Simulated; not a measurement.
# Pt5Mg5, r2SCAN: a self-consistent calculation at fixed positions

Program: an electronic-structure code (development build), plane waves with its own PAW datasets. The cell is a slab in vacuum. It was generated, and needn't be a real material.

## Input

Lengths are in Å, energies in eV and positions fractional. Keys for the starting density, mixing and convergence are left out.

```yaml
crystal:
  lattice:
    - [4.360004, 0.0, 0.0]
    - [0.024743, 2.908163, 0.0]
    - [0.0, 0.0, 25.60856649]
  atoms:
    - { symbol: Pt, position: [0.736588, 0.987331, 0.33567549] }
    - { symbol: Pt, position: [0.259285, 0.903088, 0.41941476] }
    - { symbol: Pt, position: [0.726804, 0.949465, 0.49531254] }
    - { symbol: Pt, position: [0.231568, 0.910713, 0.58193455] }
    - { symbol: Pt, position: [0.695455, 0.841927, 0.66088407] }
    - { symbol: Mg, position: [0.256831, 0.496646, 0.33192018] }
    - { symbol: Mg, position: [0.763717, 0.524619, 0.40963602] }
    - { symbol: Mg, position: [0.240937, 0.347681, 0.49492651] }
    - { symbol: Mg, position: [0.692869, 0.413642, 0.58495606] }
    - { symbol: Mg, position: [0.179469, 0.402969, 0.66807982] }
kpoints:
  mp_grid: { grid: [4, 6, 1], shift: [0.5, 0.0, 0.0] }
magnetization:
  spin_polarized: false
scf:
  occupations: { method: fermi_dirac, width: 0.1154 }
  lower_state_search: "off"
hamiltonian:
  pseudopotentials: { kind: paw }
  xc: r2scan
efield:
  axis: 3
  dipole_correction: true
  amplitude: -0.15
basis:
  ecutwfc: 500
```

## Result

- Free energy: -72320.3191 eV per cell, -7232.0319 eV per atom (its zero depends on the PAW datasets)
- Energy extrapolated to zero smearing: -72320.2772 eV per cell
- Valence electrons: 140
- k-points at the start of the run: 12
- Spin: not polarised

Electrons near each atom are the smooth valence density's integral over a sphere (radii in Å: Pt 1.40, Mg 1.40). The spheres may overlap, only waves up to 11 Å⁻¹ are summed, and the values aren't ionic charges.

| Atom | Electrons |
|---|---|
| Pt 1 | 17.23 |
| Pt 2 | 17.35 |
| Pt 3 | 17.24 |
| Pt 4 | 17.25 |
| Pt 5 | 17.22 |
| Mg 6 | 9.39 |
| Mg 7 | 10.02 |
| Mg 8 | 9.94 |
| Mg 9 | 9.88 |
| Mg 10 | 9.38 |

Long-wave Fourier components of the smooth valence density, as its integral over the cell times exp(-iG·r), in electrons:

| h k l | d, Å | Re | Im |
|---|---|---|---|
| 0 0 1 | 25.609 | -104 | -1.18 |
| 0 0 2 | 12.804 | 28.3 | 1.44 |
| 0 0 3 | 8.536 | 26.5 | -1.22 |
| 0 0 4 | 6.402 | -27.6 | 1.76 |
| 0 0 5 | 5.122 | -3.19 | -3.38 |
| 1 0 0 | 4.360 | -5.75 | 5.48 |
| 1 0 1 | 4.298 | 5.14 | -1.61 |
| 1 0 -1 | 4.298 | 3.50 | -1.12 |
| 0 0 6 | 4.268 | 21.7 | 4.85 |
| 1 0 2 | 4.127 | -2.01 | -5.26 |
| 1 0 -2 | 4.127 | -0.48 | -7.01 |
| 1 0 3 | 3.883 | -1.01 | 6.25 |
| 1 0 -3 | 3.883 | -1.05 | 9.39 |
| 0 0 7 | 3.658 | -8.82 | -4.89 |

This state isn't known to be the ground state.
